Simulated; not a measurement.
# Hg2I2Ru2SbV, PBE: a self-consistent calculation at fixed positions

Program: an electronic-structure code (development build), plane waves with its own PAW datasets. The cell is a stack of two films. It was generated, and needn't be a real material.

## Input

Lengths are in Å, energies in eV and positions fractional. Keys for the starting density, mixing and convergence are left out.

```yaml
crystal:
  lattice:
    - [4.778323, -0.045748, -0.071452]
    - [0.045748, -4.840342, 0.041707]
    - [-0.153331, -0.089499, 9.723899]
  atoms:
    - { symbol: Hg, position: [0.031366, 0.478704, 0.472568] }
    - { symbol: Hg, position: [0.564953, 0.945856, 0.161147] }
    - { symbol: I, position: [0.076971, 0.430521, 0.191902] }
    - { symbol: I, position: [0.563313, 0.931306, 0.439662] }
    - { symbol: Ru, position: [0.556942, 0.648378, 0.758174] }
    - { symbol: Ru, position: [0.109256, 0.148992, 0.771999] }
    - { symbol: Sb, position: [0.56775, 0.121945, 0.893215] }
    - { symbol: V, position: [0.04836, 0.656315, 0.89806] }
kpoints:
  mp_grid: { grid: [4, 4, 2], shift: [0.5, 0.0, 0.0] }
magnetization:
  spin_polarized: false
scf:
  occupations: { method: fermi_dirac }
  lower_state_search: "off"
hamiltonian:
  pseudopotentials: { kind: paw }
  xc: pbe
basis:
  ecutwfc: 420
```

## Result

- Free energy: -63802.8928 eV per cell, -7975.3616 eV per atom (its zero depends on the PAW datasets)
- Energy extrapolated to zero smearing: -63802.7756 eV per cell
- Valence electrons: 134
- k-points at the start of the run: 16
- Spin: not polarised

Electrons near each atom are the smooth valence density's integral over a sphere (radii in Å: Hg 1.40, I 1.40, Ru 1.40, Sb 1.40, V 1.40). The spheres may overlap, only waves up to 11 Å⁻¹ are summed, and the values aren't ionic charges.

| Atom | Electrons |
|---|---|
| Hg 1 | 18.50 |
| Hg 2 | 18.58 |
| I 3 | 15.09 |
| I 4 | 15.07 |
| Ru 5 | 14.82 |
| Ru 6 | 14.92 |
| Sb 7 | 13.23 |
| V 8 | 11.76 |

Long-wave Fourier components of the smooth valence density, as its integral over the cell times exp(-iG·r), in electrons:

| h k l | d, Å | Re | Im |
|---|---|---|---|
| 0 0 1 | 9.719 | 5.91 | 6.07 |
| 0 0 2 | 4.860 | -11.7 | 17.9 |
| 0 1 0 | 4.839 | 1.81 | 3.76 |
| 1 0 0 | 4.776 | -2.18 | 0.22 |
| 0 1 1 | 4.364 | 11.3 | -4.09 |
| 1 0 -1 | 4.340 | -10.7 | -0.78 |
| 0 1 -1 | 4.301 | 9.87 | -0.62 |
| 1 0 1 | 4.235 | -3.79 | 0.60 |
| 0 1 2 | 3.461 | -3.97 | 4.06 |
| 1 0 -2 | 3.460 | 6.27 | 2.19 |
| 1 1 0 | 3.433 | -53.8 | -1.41 |
| 0 1 -2 | 3.398 | -2.29 | 2.67 |
| 1 -1 0 | 3.367 | -33.9 | 30.2 |
| 1 0 2 | 3.355 | 5.24 | 7.97 |

This state isn't known to be the ground state.
